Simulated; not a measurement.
# S4C4N4, a composed functional: a self-consistent calculation at fixed positions

Program: an electronic-structure code (development build), plane waves with its own PAW datasets. The cell is a known structure type with other elements put in, then strained and with its atoms displaced. It was generated, and needn't be a real material.

## Input

Lengths are in Å, energies in eV and positions fractional. Keys for the starting density, mixing and convergence are left out.

```yaml
crystal:
  lattice:
    - [7.187374, -0.110399, 0.021654]
    - [-0.147819, 9.203494, 0.24858]
    - [0.012388, 0.106209, 4.098048]
  atoms:
    - { symbol: S, position: [0.461453, 0.369672, 0.238501] }
    - { symbol: S, position: [0.534014, 0.626478, 0.73219] }
    - { symbol: S, position: [0.988238, 0.117234, 0.733511] }
    - { symbol: S, position: [0.021438, 0.86863, 0.247618] }
    - { symbol: C, position: [0.276675, 0.181653, 0.261884] }
    - { symbol: C, position: [0.743815, 0.802271, 0.749404] }
    - { symbol: C, position: [0.758294, 0.322257, 0.783388] }
    - { symbol: C, position: [0.231137, 0.686139, 0.228775] }
    - { symbol: "N", position: [0.146537, 0.094267, 0.2474] }
    - { symbol: "N", position: [0.861451, 0.898438, 0.771881] }
    - { symbol: "N", position: [0.643512, 0.411423, 0.727945] }
    - { symbol: "N", position: [0.367311, 0.602191, 0.266158] }
kpoints:
  mp_grid: { grid: [3, 2, 5], shift: [0.5, 0.0, 0.5] }
magnetization:
  spin_polarized: false
scf:
  occupations: { method: fermi_dirac }
  lower_state_search: "off"
hamiltonian:
  pseudopotentials: { kind: paw }
  xc: { exchange: { pbe: 0.73, b88: 0.27 }, correlation: lyp }
basis:
  ecutwfc: 420
```

## Result

- Free energy: -6138.0738 eV per cell, -511.5062 eV per atom (its zero depends on the PAW datasets)
- Energy extrapolated to zero smearing: -6137.8777 eV per cell
- Valence electrons: 60
- k-points at the start of the run: 16
- Spin: not polarised

Electrons near each atom are the smooth valence density's integral over a sphere (radii in Å: S 1.32, C 1.06, N 1.02). The spheres may overlap, only waves up to 11 Å⁻¹ are summed, and the values aren't ionic charges.

| Atom | Electrons |
|---|---|
| S 1 | 4.91 |
| S 2 | 4.92 |
| S 3 | 4.86 |
| S 4 | 4.89 |
| C 5 | 4.25 |
| C 6 | 4.27 |
| C 7 | 4.29 |
| C 8 | 4.04 |
| N 9 | 5.16 |
| N 10 | 5.18 |
| N 11 | 5.22 |
| N 12 | 5.04 |

Long-wave Fourier components of the smooth valence density, as its integral over the cell times exp(-iG·r), in electrons:

| h k l | d, Å | Re | Im |
|---|---|---|---|
| 0 1 0 | 9.191 | -0.25 | 0.94 |
| 1 0 0 | 7.184 | -0.11 | -0.31 |
| 1 -1 0 | 5.749 | 22.6 | -1.93 |
| 1 1 0 | 5.575 | 20.2 | -0.29 |
| 0 2 0 | 4.595 | -3.06 | -0.32 |
| 0 0 1 | 4.094 | -0.03 | -0.13 |
| 1 -2 0 | 3.928 | 17.1 | -0.68 |
| 1 2 0 | 3.817 | -16.3 | 0.72 |
| 0 1 1 | 3.815 | 0.29 | -0.35 |
| 0 1 -1 | 3.668 | 0.92 | 0.62 |
| 2 0 0 | 3.592 | -1.15 | 0.24 |
| 1 0 1 | 3.568 | -22.9 | 0.87 |
| 1 0 -1 | 3.546 | 24.6 | -0.14 |
| 2 -1 0 | 3.382 | 3.84 | -0.26 |

This state isn't known to be the ground state.
